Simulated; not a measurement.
# SmH2, PBE: a self-consistent calculation at fixed positions

Program: an electronic-structure code (development build), plane waves with its own PAW datasets. The cell is strained, with displaced atoms. It was generated, and needn't be a real material.

## Input

Lengths are in Å, energies in eV and positions fractional. Keys for the starting density, mixing and convergence are left out.

```yaml
crystal:
  lattice:
    - [0.023158, 2.67822, 2.678929]
    - [2.740091, -0.057429, 2.759516]
    - [2.680951, 2.699666, 0.001711]
  atoms:
    - { symbol: Sm, position: [0.962825, 0.989806, 0.033848] }
    - { symbol: H, position: [0.295717, 0.210457, 0.253489] }
    - { symbol: H, position: [0.732221, 0.734024, 0.718863] }
kpoints:
  mp_grid: { grid: [6, 6, 6], shift: [0.0, 0.5, 0.5] }
magnetization:
  spin_polarized: false
scf:
  occupations: { method: fermi_dirac }
  lower_state_search: "off"
hamiltonian:
  pseudopotentials: { kind: paw }
  xc: pbe
basis:
  ecutwfc: 420
```

## Result

- Free energy: -8273.3607 eV per cell, -2757.7869 eV per atom (its zero depends on the PAW datasets)
- Energy extrapolated to zero smearing: -8273.0033 eV per cell
- Valence electrons: 18
- k-points at the start of the run: 108
- Spin: not polarised

Electrons near each atom are the smooth valence density's integral over a sphere (radii in Å: Sm 1.40, H 0.66). The spheres may overlap, only waves up to 11 Å⁻¹ are summed, and the values aren't ionic charges.

| Atom | Electrons |
|---|---|
| Sm 1 | 13.70 |
| H 2 | 0.69 |
| H 3 | 0.68 |

Long-wave Fourier components of the smooth valence density, as the integral over the cell of the density times exp(-iG·r), in electrons:

| h k l | d, Å | Re | Im |
|---|---|---|---|
| 0 1 0 | 3.207 | 9.31 | 0.61 |
| 1 1 1 | 3.118 | 9.31 | 0.83 |
| 0 0 1 | 3.115 | 8.58 | -1.89 |
| 1 0 0 | 3.083 | 8.31 | 2.06 |
| 1 0 1 | 2.717 | 6.48 | 0.17 |
| 1 1 0 | 2.717 | 6.08 | 2.19 |
| 0 1 1 | 2.698 | 6.33 | -1.54 |
| 0 1 -1 | 1.949 | 5.63 | 1.42 |
| 1 2 1 | 1.944 | 5.69 | 1.04 |
| 1 -1 0 | 1.927 | 5.58 | 0.58 |
| 1 1 2 | 1.902 | 5.46 | -0.38 |
| 2 1 1 | 1.894 | 5.21 | 1.52 |
| 1 0 -1 | 1.886 | 5.01 | 1.82 |
| 1 2 0 | 1.666 | 3.28 | 1.24 |

This state isn't known to be the ground state. Spin polarisation was switched off, and a magnetic state may lie much lower.
